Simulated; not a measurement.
# B2Na2Sb4K4, a composed functional: a self-consistent calculation at fixed positions

Program: an electronic-structure code (development build), plane waves with its own PAW datasets. The cell is a known structure type with other elements put in, at an estimated volume. It was generated, and needn't be a real material.

## Input

Lengths are in Å, energies in eV and positions fractional. Keys for the starting density, mixing and convergence are left out.

```yaml
crystal:
  lattice:
    - [0.0, 5.337251, 0.0]
    - [6.70018, -2.668625, 0.0]
    - [-0.068029, 2.668625, -11.063986]
  atoms:
    - { symbol: B, position: [0.5, 0.0, 0.0] }
    - { symbol: Na, position: [0.29713, 0.46063, 0.86637] }
    - { symbol: Na, position: [0.70287, 0.53937, 0.13363] }
    - { symbol: Sb, position: [0.46684, 0.30779, 0.37411] }
    - { symbol: Sb, position: [0.53316, 0.69221, 0.62589] }
    - { symbol: K, position: [0.01732, 0.8547, 0.82006] }
    - { symbol: K, position: [0.98268, 0.1453, 0.17994] }
    - { symbol: B, position: [0.5, 0.5, 0.5] }
    - { symbol: Sb, position: [0.33593, 0.76023, 0.08837] }
    - { symbol: Sb, position: [0.66407, 0.23977, 0.91163] }
    - { symbol: K, position: [0.17723, 0.7629, 0.40844] }
    - { symbol: K, position: [0.82277, 0.2371, 0.59156] }
kpoints:
  mp_grid: { grid: [4, 3, 2], shift: [0.0, 0.0, 0.0] }
magnetization:
  spin_polarized: false
scf:
  occupations: { method: fermi_dirac }
  lower_state_search: "off"
hamiltonian:
  pseudopotentials: { kind: paw }
  xc: { exchange: { b88: 0.7, rpbe: 0.3 }, correlation: lyp }
basis:
  ecutwfc: 420
```

## Result

- Free energy: -35457.8877 eV per cell, -2954.8240 eV per atom (its zero depends on the PAW datasets)
- Energy extrapolated to zero smearing: -35457.8873 eV per cell
- Valence electrons: 120
- k-points at the start of the run: 14
- Spin: not polarised

Electrons near each atom are the smooth valence density's integral over a sphere (radii in Å: B 1.15, Na 1.40, Sb 1.40, K 1.40). The spheres may overlap, only waves up to 11 Å⁻¹ are summed, and the values aren't ionic charges.

| Atom | Electrons |
|---|---|
| B 1 | 3.19 |
| Na 2 | 8.29 |
| Na 3 | 8.29 |
| Sb 4 | 13.51 |
| Sb 5 | 13.51 |
| K 6 | 7.81 |
| K 7 | 7.81 |
| B 8 | 3.19 |
| Sb 9 | 13.53 |
| Sb 10 | 13.53 |
| K 11 | 7.82 |
| K 12 | 7.82 |

Long-wave Fourier components of the smooth valence density, as its integral over the cell times exp(-iG·r), in electrons:

| h k l | d, Å | Re | Im |
|---|---|---|---|
| 0 0 1 | 11.064 | 8.79 | 0.00 |
| 0 1 0 | 6.700 | -13.2 | 0.00 |
| 0 1 -1 | 5.747 | 8.45 | 0.00 |
| 0 1 1 | 5.716 | 1.92 | 0.00 |
| 0 0 2 | 5.532 | 10.8 | 0.00 |
| 1 -1 1 | 4.841 | -25.5 | 0.00 |
| 1 0 0 | 4.841 | -25.5 | 0.00 |
| 1 0 1 | 4.836 | -5.14 | 0.00 |
| 1 -1 0 | 4.836 | -5.14 | 0.00 |
| 0 1 -2 | 4.279 | -28.1 | 0.00 |
| 0 1 2 | 4.253 | 23.6 | 0.00 |
| 1 0 -1 | 4.119 | 11.2 | 0.00 |
| 1 -1 2 | 4.119 | 11.2 | 0.00 |
| 1 0 2 | 4.111 | -1.02 | 0.00 |

This state isn't known to be the ground state.
